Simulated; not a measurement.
# Pd2B2Lu, revPBE: a self-consistent calculation at fixed positions

Program: an electronic-structure code (development build), plane waves with its own PAW datasets. The cell is a known structure type with other elements put in, at an estimated volume. It was generated, and needn't be a real material.

## Input

Lengths are in Å, energies in eV and positions fractional. Keys for the starting density, mixing and convergence are left out.

```yaml
crystal:
  lattice:
    - [0.0, 3.773562, 0.0]
    - [3.773562, 0.0, 0.0]
    - [1.886781, 1.886781, -4.545071]
  atoms:
    - { symbol: Pd, position: [0.75, 0.25, 0.5] }
    - { symbol: Pd, position: [0.25, 0.75, 0.5] }
    - { symbol: B, position: [0.375, 0.375, 0.25] }
    - { symbol: B, position: [0.625, 0.625, 0.75] }
    - { symbol: Lu, position: [0.0, 0.0, 0.0] }
kpoints:
  mp_grid: { grid: [5, 5, 4], shift: [0.0, 0.0, 0.0] }
magnetization:
  spin_polarized: false
scf:
  occupations: { method: methfessel_paxton, width: 0.2293 }
  lower_state_search: "off"
hamiltonian:
  pseudopotentials: { kind: paw }
  xc: revpbe
basis:
  ecutwfc: 420
```

## Result

- Free energy: -29012.6718 eV per cell, -5802.5344 eV per atom (its zero depends on the PAW datasets)
- Energy extrapolated to zero smearing: -29012.6687 eV per cell
- Valence electrons: 67
- k-points at the start of the run: 33
- Spin: not polarised

Electrons near each atom are the smooth valence density's integral over a sphere (radii in Å: Pd 1.40, B 1.15, Lu 1.40). The spheres may overlap, only waves up to 11 Å⁻¹ are summed, and the values aren't ionic charges.

| Atom | Electrons |
|---|---|
| Pd 1 | 17.84 |
| Pd 2 | 17.84 |
| B 3 | 2.82 |
| B 4 | 2.82 |
| Lu 5 | 22.93 |

Long-wave Fourier components of the smooth valence density, as its integral over the cell times exp(-iG·r), in electrons:

| h k l | d, Å | Re | Im |
|---|---|---|---|
| 0 0 1 | 4.545 | -8.63 | 0.00 |
| 0 1 0 | 3.485 | 16.2 | 0.00 |
| 0 1 1 | 3.485 | 16.2 | 0.00 |
| 1 0 0 | 3.485 | 16.2 | 0.00 |
| 1 0 1 | 3.485 | 16.2 | 0.00 |
| 1 1 1 | 2.668 | -2.89 | 0.00 |
| 1 -1 0 | 2.668 | -2.89 | 0.00 |
| 0 1 2 | 2.363 | 15.7 | 0.00 |
| 0 1 -1 | 2.363 | 15.7 | 0.00 |
| 1 0 2 | 2.363 | 15.7 | 0.00 |
| 1 0 -1 | 2.363 | 15.7 | 0.00 |
| 1 1 0 | 2.301 | 32.1 | 0.00 |
| 1 1 2 | 2.301 | 32.1 | 0.00 |
| 1 -1 1 | 2.301 | 32.1 | 0.00 |

This state isn't known to be the ground state.
